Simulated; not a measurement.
# P2I4As, r2SCAN: a self-consistent calculation at fixed positions

Program: an electronic-structure code (development build), plane waves with its own PAW datasets. The cell is a crystal's, with a point defect. It was generated, and needn't be a real material.

## Input

Lengths are in Å, energies in eV and positions fractional. Keys for the starting density, mixing and convergence are left out.

```yaml
crystal:
  lattice:
    - [4.573264, -0.07451, 0.051846]
    - [0.91601, 7.154547, 0.031911]
    - [2.161074, 0.909781, 7.233333]
  atoms:
    - { symbol: P, position: [0.607415, 0.137497, 0.956262] }
    - { symbol: P, position: [0.397553, 0.857242, 0.038935] }
    - { symbol: I, position: [0.432792, 0.230674, 0.667192] }
    - { symbol: I, position: [0.556953, 0.773676, 0.337181] }
    - { symbol: I, position: [0.182081, 0.305288, 0.195307] }
    - { symbol: I, position: [0.817286, 0.692127, 0.805497] }
    - { symbol: As, position: [0.93948, 0.012792, 0.578523] }
kpoints:
  mp_grid: { grid: [4, 3, 3], shift: [0.5, 0.0, 0.5] }
magnetization:
  spin_polarized: false
scf:
  occupations: { method: cold, width: 0.0101 }
  lower_state_search: "off"
hamiltonian:
  pseudopotentials: { kind: paw }
  xc: r2scan
basis:
  ecutwfc: 500
```

## Result

- Free energy: -36491.9536 eV per cell, -5213.1362 eV per atom (its zero depends on the PAW datasets)
- Energy extrapolated to zero smearing: -36491.9536 eV per cell
- Valence electrons: 93
- k-points at the start of the run: 18
- Spin: not polarised

Electrons near each atom are the smooth valence density's integral over a sphere (radii in Å: P 1.39, I 1.40, As 1.40). The spheres may overlap, only waves up to 11 Å⁻¹ are summed, and the values aren't ionic charges.

| Atom | Electrons |
|---|---|
| P 1 | 4.43 |
| P 2 | 4.39 |
| I 3 | 15.09 |
| I 4 | 15.05 |
| I 5 | 15.07 |
| I 6 | 15.08 |
| As 7 | 13.83 |

Long-wave Fourier components of the smooth valence density, as its integral over the cell times exp(-iG·r), in electrons:

| h k l | d, Å | Re | Im |
|---|---|---|---|
| 0 0 1 | 7.205 | -9.32 | 6.67 |
| 0 1 0 | 7.105 | 12.4 | -1.21 |
| 0 1 1 | 5.434 | -11.2 | 6.43 |
| 0 1 -1 | 4.753 | -13.0 | -4.93 |
| 1 0 0 | 4.363 | -6.56 | 3.83 |
| 1 0 1 | 4.306 | -15.2 | 1.72 |
| 1 1 1 | 3.948 | -34.6 | 2.23 |
| 1 1 0 | 3.836 | -25.1 | 2.98 |
| 1 -1 0 | 3.610 | 27.8 | 5.37 |
| 0 0 2 | 3.603 | -18.8 | -8.60 |
| 0 2 0 | 3.552 | -29.3 | -1.49 |
| 1 -1 1 | 3.464 | 21.4 | 0.74 |
| 0 1 2 | 3.401 | -18.9 | -8.24 |
| 0 2 1 | 3.369 | 15.5 | 6.07 |

This state isn't known to be the ground state.
